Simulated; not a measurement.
# Se6Gd2Ba2Au2, r2SCAN: a self-consistent calculation at fixed positions

Program: an electronic-structure code (development build), plane waves with its own PAW datasets. The cell matches entry 1510592 of the Crystallography Open Database, at 0.993 times its volume per atom.

## Input

Lengths are in Å, energies in eV and positions fractional. Keys for the starting density, mixing and convergence are left out.

```yaml
crystal:
  lattice:
    - [4.202057, 0.0, 0.0]
    - [2.101028, -7.001433, 0.0]
    - [0.0, 0.0, -10.631842]
  atoms:
    - { symbol: Se, position: [0.36044, 0.27912, 0.94863] }
    - { symbol: Se, position: [0.63956, 0.72088, 0.44863] }
    - { symbol: Se, position: [0.63956, 0.72088, 0.05137] }
    - { symbol: Se, position: [0.36044, 0.27912, 0.55137] }
    - { symbol: Gd, position: [0.0, 0.0, 0.0] }
    - { symbol: Gd, position: [0.0, 0.0, 0.5] }
    - { symbol: Ba, position: [0.75136, 0.49728, 0.75] }
    - { symbol: Ba, position: [0.24864, 0.50272, 0.25] }
    - { symbol: Se, position: [0.07916, 0.84168, 0.75] }
    - { symbol: Se, position: [0.92084, 0.15832, 0.25] }
    - { symbol: Au, position: [0.46505, 0.0699, 0.75] }
    - { symbol: Au, position: [0.53495, 0.9301, 0.25] }
kpoints:
  mp_grid: { grid: [5, 3, 2], shift: [0.0, 0.0, 0.5] }
magnetization:
  spin_polarized: false
scf:
  occupations: { method: fermi_dirac, width: 0.0135 }
  lower_state_search: standard
hamiltonian:
  pseudopotentials: { kind: paw }
  xc: r2scan
basis:
  ecutwfc: 500
```

## Result

- Free energy: -89821.1277 eV per cell, -7485.0940 eV per atom (its zero depends on the PAW datasets)
- Energy extrapolated to zero smearing: -89821.1247 eV per cell
- Valence electrons: 190
- k-points at the start of the run: 8
- Spin: not polarised

Electrons near each atom are the smooth valence density's integral over a sphere (radii in Å: Se 1.40, Gd 1.40, Ba 1.40, Au 1.40). The spheres may overlap, only waves up to 11 Å⁻¹ are summed, and the values aren't ionic charges.

| Atom | Electrons |
|---|---|
| Se 1 | 15.15 |
| Se 2 | 15.15 |
| Se 3 | 15.15 |
| Se 4 | 15.15 |
| Gd 5 | 15.78 |
| Gd 6 | 15.78 |
| Ba 7 | 7.35 |
| Ba 8 | 7.35 |
| Se 9 | 15.22 |
| Se 10 | 15.22 |
| Au 11 | 17.96 |
| Au 12 | 17.96 |

Long-wave Fourier components of the smooth valence density, as its integral over the cell times exp(-iG·r), in electrons:

| h k l | d, Å | Re | Im |
|---|---|---|---|
| 0 1 0 | 7.001 | 52.6 | 0.00 |
| 0 1 1 | 5.847 | 8.22 | 0.00 |
| 0 1 -1 | 5.847 | -8.22 | 0.00 |
| 0 0 2 | 5.316 | 0.59 | 0.00 |
| 0 1 2 | 4.234 | -11.1 | 0.00 |
| 0 1 -2 | 4.234 | -11.1 | 0.00 |
| 1 0 0 | 4.025 | -12.5 | 0.00 |
| 1 1 0 | 4.025 | -12.5 | 0.00 |
| 1 0 1 | 3.764 | 20.5 | 0.00 |
| 1 0 -1 | 3.764 | -20.5 | 0.00 |
| 1 1 1 | 3.764 | -20.5 | 0.00 |
| 1 1 -1 | 3.764 | 20.5 | 0.00 |
| 0 2 0 | 3.501 | -5.40 | 0.00 |
| 0 2 1 | 3.325 | -7.30 | 0.00 |

This state isn't known to be the ground state.
